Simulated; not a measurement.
# Pd3Ca3Bi3, r2SCAN: a self-consistent calculation at fixed positions

Program: an electronic-structure code (development build), plane waves with its own PAW datasets. The cell is a known structure type with other elements put in, at an estimated volume. It was generated, and needn't be a real material.

## Input

Lengths are in Å, energies in eV and positions fractional. Keys for the starting density, mixing and convergence are left out.

```yaml
crystal:
  lattice:
    - [7.873014, 0.0, 0.0]
    - [-3.936507, 6.818231, 0.0]
    - [0.0, 0.0, 3.896866]
  atoms:
    - { symbol: Pd, position: [0.3333, 0.6667, 0.0] }
    - { symbol: Pd, position: [0.6667, 0.3333, 0.0] }
    - { symbol: Ca, position: [0.605, 0.0, 0.5] }
    - { symbol: Ca, position: [0.395, 0.395, 0.5] }
    - { symbol: Ca, position: [0.0, 0.605, 0.5] }
    - { symbol: Bi, position: [0.26, 0.0, 0.0] }
    - { symbol: Bi, position: [0.74, 0.74, 0.0] }
    - { symbol: Bi, position: [0.0, 0.26, 0.0] }
    - { symbol: Pd, position: [0.0, 0.0, 0.5] }
kpoints:
  mp_grid: { grid: [3, 3, 5], shift: [0.0, 0.0, 0.5] }
magnetization:
  spin_polarized: false
scf:
  occupations: { method: fermi_dirac }
  lower_state_search: "off"
hamiltonian:
  pseudopotentials: { kind: paw }
  xc: r2scan
basis:
  ecutwfc: 500
```

## Result

- Free energy: -63662.3843 eV per cell, -7073.5983 eV per atom (its zero depends on the PAW datasets)
- Energy extrapolated to zero smearing: -63662.3483 eV per cell
- Valence electrons: 129
- k-points at the start of the run: 12
- Spin: not polarised

Electrons near each atom are the smooth valence density's integral over a sphere (radii in Å: Pd 1.40, Ca 1.40, Bi 1.40). The spheres may overlap, only waves up to 11 Å⁻¹ are summed, and the values aren't ionic charges.

| Atom | Electrons |
|---|---|
| Pd 1 | 17.28 |
| Pd 2 | 17.28 |
| Ca 3 | 8.45 |
| Ca 4 | 8.44 |
| Ca 5 | 8.45 |
| Bi 6 | 12.97 |
| Bi 7 | 12.98 |
| Bi 8 | 12.97 |
| Pd 9 | 17.44 |

Long-wave Fourier components of the smooth valence density, as the integral over the cell of the density times exp(-iG·r), in electrons:

| h k l | d, Å | Re | Im |
|---|---|---|---|
| 0 1 0 | 6.818 | 6.37 | 0.00 |
| 1 0 0 | 6.818 | 6.37 | 0.00 |
| 1 -1 0 | 6.818 | 6.35 | 0.00 |
| 1 1 0 | 3.937 | 21.4 | -6.48 |
| 1 -2 0 | 3.937 | 21.4 | -6.48 |
| 2 -1 0 | 3.937 | 21.4 | 6.48 |
| 0 0 1 | 3.897 | 23.8 | 0.00 |
| 0 2 0 | 3.409 | 0.27 | 0.00 |
| 2 0 0 | 3.409 | 0.27 | 0.00 |
| 2 -2 0 | 3.409 | 0.30 | 0.00 |
| 0 1 1 | 3.383 | -14.2 | 0.00 |
| 0 1 -1 | 3.383 | -14.2 | 0.00 |
| 1 0 1 | 3.383 | -14.2 | 0.00 |
| 1 0 -1 | 3.383 | -14.2 | 0.00 |

This state isn't known to be the ground state.
